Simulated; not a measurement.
# Er3Ge4Cu4, a composed functional: a self-consistent calculation at fixed positions

Program: an electronic-structure code (development build), plane waves with its own PAW datasets. The cell is a known structure type with other elements put in, at an estimated volume. It was generated, and needn't be a real material.

## Input

Lengths are in Å, energies in eV and positions fractional. Keys for the starting density, mixing and convergence are left out.

```yaml
crystal:
  lattice:
    - [0.0, 0.0, 4.160929]
    - [0.0, -6.577046, 0.0]
    - [6.905313, 3.288523, -2.080465]
  atoms:
    - { symbol: Er, position: [0.1309, 0.1309, 0.2618] }
    - { symbol: Er, position: [0.8691, 0.8691, 0.7382] }
    - { symbol: Er, position: [0.0, 0.5, 0.0] }
    - { symbol: Ge, position: [0.2158, 0.7158, 0.4316] }
    - { symbol: Ge, position: [0.7842, 0.2842, 0.5684] }
    - { symbol: Cu, position: [0.3294, 0.1424, 0.6588] }
    - { symbol: Cu, position: [0.6706, 0.8576, 0.3412] }
    - { symbol: Cu, position: [0.3294, 0.5164, 0.6588] }
    - { symbol: Cu, position: [0.6706, 0.4836, 0.3412] }
    - { symbol: Ge, position: [0.5, 0.807, 0.0] }
    - { symbol: Ge, position: [0.5, 0.193, 0.0] }
kpoints:
  mp_grid: { grid: [5, 3, 3], shift: [0.5, 0.0, 0.0] }
magnetization:
  spin_polarized: false
scf:
  occupations: { method: fermi_dirac, width: 0.0193 }
hamiltonian:
  pseudopotentials: { kind: paw }
  xc: { exchange: r2scan, correlation: pbesol }
basis:
  ecutwfc: 500
```

## Result

- Free energy: -80106.3284 eV per cell, -7282.3935 eV per atom (its zero depends on the PAW datasets)
- Energy extrapolated to zero smearing: -80106.2623 eV per cell
- Valence electrons: 198
- k-points at the start of the run: 23 (the crystal's symmetry wasn't imposed)
- Spin: not polarised

Electrons near each atom are the smooth valence density's integral over a sphere (radii in Å: Er 1.40, Ge 1.40, Cu 1.40). The spheres may overlap, only waves up to 11 Å⁻¹ are summed, and the values aren't ionic charges.

| Atom | Electrons |
|---|---|
| Er 1 | 20.03 |
| Er 2 | 20.03 |
| Er 3 | 19.98 |
| Ge 4 | 13.33 |
| Ge 5 | 13.33 |
| Cu 6 | 18.79 |
| Cu 7 | 18.79 |
| Cu 8 | 18.79 |
| Cu 9 | 18.79 |
| Ge 10 | 13.29 |
| Ge 11 | 13.29 |

Long-wave Fourier components of the smooth valence density, as its integral over the cell times exp(-iG·r), in electrons:

| h k l | d, Å | Re | Im |
|---|---|---|---|
| 0 0 1 | 6.905 | -19.6 | 0.00 |
| 0 1 0 | 5.938 | -2.55 | 0.00 |
| 0 1 -1 | 5.938 | -2.55 | 0.00 |
| 1 0 -1 | 3.984 | -8.67 | 0.00 |
| 1 0 0 | 3.984 | -8.67 | 0.00 |
| 0 1 1 | 3.772 | 3.02 | 0.00 |
| 0 1 -2 | 3.772 | 3.02 | 0.00 |
| 1 1 -1 | 3.516 | 11.3 | 0.00 |
| 1 -1 0 | 3.516 | 11.3 | 0.00 |
| 0 0 2 | 3.453 | -6.24 | 0.00 |
| 0 2 -1 | 3.288 | 8.35 | 0.00 |
| 1 1 -2 | 3.134 | -18.4 | 0.00 |
| 1 -1 -1 | 3.134 | -18.4 | 0.00 |
| 1 1 0 | 3.134 | -18.4 | 0.00 |

This state isn't known to be the ground state.
